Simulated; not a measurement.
# P2Ni2Fe2, PBE: a self-consistent calculation at fixed positions

Program: an electronic-structure code (development build), plane waves with its own PAW datasets. The cell is a known structure type with other elements put in, then strained and with its atoms displaced. It was generated, and needn't be a real material.

## Input

Lengths are in Å, energies in eV and positions fractional. Keys for the starting density, mixing and convergence are left out.

```yaml
crystal:
  lattice:
    - [1.974588, 3.449597, 0.154483]
    - [-1.855959, 3.381106, -0.018356]
    - [0.218482, 0.099348, 4.907968]
  atoms:
    - { symbol: P, position: [0.345078, 0.31774, 0.244515] }
    - { symbol: P, position: [0.669058, 0.670341, 0.751856] }
    - { symbol: Ni, position: [0.331336, 0.332999, 0.75145] }
    - { symbol: Ni, position: [0.658462, 0.673637, 0.248424] }
    - { symbol: Fe, position: [0.989404, 0.99991, 0.002554] }
    - { symbol: Fe, position: [0.0075, 0.998667, 0.497419] }
kpoints:
  mp_grid: { grid: [5, 6, 4], shift: [0.5, 0.5, 0.5] }
magnetization:
  spin_polarized: false
scf:
  occupations: { method: fermi_dirac }
  lower_state_search: "off"
hamiltonian:
  pseudopotentials: { kind: paw }
  xc: pbe
basis:
  ecutwfc: 420
```

## Result

- Free energy: -22152.7035 eV per cell, -3692.1172 eV per atom (its zero depends on the PAW datasets)
- Energy extrapolated to zero smearing: -22152.5998 eV per cell
- Valence electrons: 78
- k-points at the start of the run: 60
- Spin: not polarised

Electrons near each atom are the smooth valence density's integral over a sphere (radii in Å: P 1.39, Ni 1.38, Fe 1.40). The spheres may overlap, only waves up to 11 Å⁻¹ are summed, and the values aren't ionic charges.

| Atom | Electrons |
|---|---|
| P 1 | 5.20 |
| P 2 | 5.14 |
| Ni 3 | 18.41 |
| Ni 4 | 18.46 |
| Fe 5 | 16.23 |
| Fe 6 | 16.19 |

Long-wave Fourier components of the smooth valence density, as its integral over the cell times exp(-iG·r), in electrons:

| h k l | d, Å | Re | Im |
|---|---|---|---|
| 0 0 1 | 4.891 | 0.46 | -0.45 |
| 1 1 0 | 3.412 | 7.69 | 0.21 |
| 1 0 0 | 3.379 | 7.28 | -0.13 |
| 0 1 0 | 3.286 | 8.66 | 0.32 |
| 1 0 1 | 2.915 | 20.0 | 1.78 |
| 1 1 1 | 2.849 | -20.5 | 0.57 |
| 0 1 -1 | 2.804 | -20.6 | 0.84 |
| 1 1 -1 | 2.750 | 20.0 | 1.81 |
| 1 0 -1 | 2.662 | -19.9 | 0.74 |
| 0 1 1 | 2.657 | 20.0 | -1.02 |
| 0 0 2 | 2.445 | -6.21 | -0.07 |
| 1 0 2 | 2.079 | 29.4 | 0.55 |
| 1 1 2 | 2.024 | 27.7 | 0.37 |
| 0 1 -2 | 2.019 | 27.0 | -0.13 |

This state isn't known to be the ground state.
